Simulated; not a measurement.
# CuO2Ca2Cl2, PBEsol: a self-consistent calculation at fixed positions

Program: an electronic-structure code (development build), plane waves with its own PAW datasets. The cell is a known structure type with other elements put in, then strained and with its atoms displaced. It was generated, and needn't be a real material.

## Input

Lengths are in Å, energies in eV and positions fractional. Keys for the starting density, mixing and convergence are left out.

```yaml
crystal:
  lattice:
    - [0.016111, 3.846265, 0.069055]
    - [3.790222, 0.016111, -0.018023]
    - [1.943315, 1.777359, -8.405841]
  atoms:
    - { symbol: Cu, position: [0.996601, 0.987496, 0.002726] }
    - { symbol: O, position: [0.491322, 0.010283, 0.9911] }
    - { symbol: O, position: [0.975315, 0.498911, 0.00911] }
    - { symbol: Ca, position: [0.426923, 0.386991, 0.179743] }
    - { symbol: Ca, position: [0.581475, 0.626879, 0.820473] }
    - { symbol: Cl, position: [0.195817, 0.147157, 0.662291] }
    - { symbol: Cl, position: [0.827918, 0.83737, 0.343983] }
kpoints:
  mp_grid: { grid: [5, 5, 2], shift: [0.5, 0.5, 0.0] }
magnetization:
  spin_polarized: false
scf:
  occupations: { method: fermi_dirac, width: 0.0889 }
  lower_state_search: "off"
hamiltonian:
  pseudopotentials: { kind: paw }
  xc: pbesol
basis:
  ecutwfc: 420
```

## Result

- Free energy: -13428.8477 eV per cell, -1918.4068 eV per atom (its zero depends on the PAW datasets)
- Energy extrapolated to zero smearing: -13428.8272 eV per cell
- Valence electrons: 65
- k-points at the start of the run: 26
- Spin: not polarised

Electrons near each atom are the smooth valence density's integral over a sphere (radii in Å: Cu 1.40, O 0.95, Ca 1.40, Cl 1.28). The spheres may overlap, only waves up to 11 Å⁻¹ are summed, and the values aren't ionic charges.

| Atom | Electrons |
|---|---|
| Cu 1 | 19.46 |
| O 2 | 5.70 |
| O 3 | 5.71 |
| Ca 4 | 8.52 |
| Ca 5 | 8.54 |
| Cl 6 | 6.20 |
| Cl 7 | 6.19 |

Long-wave Fourier components of the smooth valence density, as its integral over the cell times exp(-iG·r), in electrons:

| h k l | d, Å | Re | Im |
|---|---|---|---|
| 0 0 1 | 8.427 | 30.6 | -0.18 |
| 0 0 2 | 4.213 | 13.7 | -0.39 |
| 1 0 0 | 3.778 | 7.69 | 0.89 |
| 1 0 1 | 3.719 | 10.2 | -0.20 |
| 0 1 1 | 3.705 | 7.00 | 1.83 |
| 0 1 0 | 3.690 | 11.2 | 1.53 |
| 1 0 -1 | 3.228 | 7.49 | 2.03 |
| 0 1 2 | 3.156 | 6.40 | 1.35 |
| 0 1 -1 | 3.128 | 10.7 | -0.12 |
| 1 0 2 | 3.120 | 9.58 | 0.01 |
| 0 0 3 | 2.809 | 18.3 | -1.09 |
| 1 1 1 | 2.711 | 21.5 | -0.48 |
| 1 -1 0 | 2.687 | 21.0 | -2.45 |
| 1 1 0 | 2.595 | 5.75 | 0.56 |

This state isn't known to be the ground state.
